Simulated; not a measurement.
# SnHgK2Se4, PBE: a self-consistent calculation at fixed positions

Program: an electronic-structure code (development build), plane waves with its own PAW datasets. The cell matches entry 1535475 of the Crystallography Open Database, at 1.017 times its volume per atom.

## Input

Lengths are in Å, energies in eV and positions fractional. Keys for the starting density, mixing and convergence are left out.

```yaml
crystal:
  lattice:
    - [-4.056855, 4.056855, 3.494493]
    - [4.056855, -4.056855, 3.494493]
    - [4.056855, 4.056855, -3.494493]
  atoms:
    - { symbol: Sn, position: [0.5, 0.5, 0.0] }
    - { symbol: Hg, position: [0.0, 0.0, 0.0] }
    - { symbol: K, position: [0.5, 0.0, 0.5] }
    - { symbol: K, position: [0.0, 0.5, 0.5] }
    - { symbol: Se, position: [0.5641, 0.5641, 0.6556] }
    - { symbol: Se, position: [0.4359, 0.0915, 0.0] }
    - { symbol: Se, position: [0.9085, 0.9085, 0.3444] }
    - { symbol: Se, position: [0.0915, 0.4359, 0.0] }
kpoints:
  mp_grid: { grid: [4, 4, 3], shift: [0.5, 0.5, 0.5] }
magnetization:
  spin_polarized: false
scf:
  occupations: { method: fermi_dirac }
  lower_state_search: "off"
hamiltonian:
  pseudopotentials: { kind: paw }
  xc: pbe
basis:
  ecutwfc: 420
```

## Result

- Free energy: -44795.3051 eV per cell, -5599.4131 eV per atom (its zero depends on the PAW datasets)
- Energy extrapolated to zero smearing: -44795.3050 eV per cell
- Valence electrons: 116
- k-points at the start of the run: 16
- Spin: not polarised

Electrons near each atom are the smooth valence density's integral over a sphere (radii in Å: Sn 1.40, Hg 1.40, K 1.40, Se 1.40). The spheres may overlap, only waves up to 11 Å⁻¹ are summed, and the values aren't ionic charges.

| Atom | Electrons |
|---|---|
| Sn 1 | 12.29 |
| Hg 2 | 18.59 |
| K 3 | 7.84 |
| K 4 | 7.84 |
| Se 5 | 15.00 |
| Se 6 | 15.00 |
| Se 7 | 15.00 |
| Se 8 | 15.00 |

Long-wave Fourier components of the smooth valence density, as its integral over the cell times exp(-iG·r), in electrons:

| h k l | d, Å | Re | Im |
|---|---|---|---|
| 1 -1 0 | 5.737 | 26.9 | 0.00 |
| 0 0 1 | 5.737 | 26.9 | 0.00 |
| 1 0 -1 | 5.295 | 3.38 | 0.00 |
| 0 1 0 | 5.295 | 3.38 | 0.00 |
| 0 1 -1 | 5.295 | 3.38 | 0.00 |
| 1 0 0 | 5.295 | 3.38 | 0.00 |
| 1 -1 -1 | 4.057 | 9.09 | 0.00 |
| 1 -1 1 | 4.057 | 9.09 | 0.00 |
| 1 1 -1 | 3.494 | -12.8 | 0.00 |
| 2 -1 0 | 3.220 | 5.67 | 33.3 |
| 2 -1 -1 | 3.220 | 5.67 | 33.3 |
| 0 1 1 | 3.220 | 5.67 | -33.3 |
| 0 1 -2 | 3.220 | 5.67 | -33.3 |
| 1 0 1 | 3.220 | 5.67 | -33.3 |

This state isn't known to be the ground state.
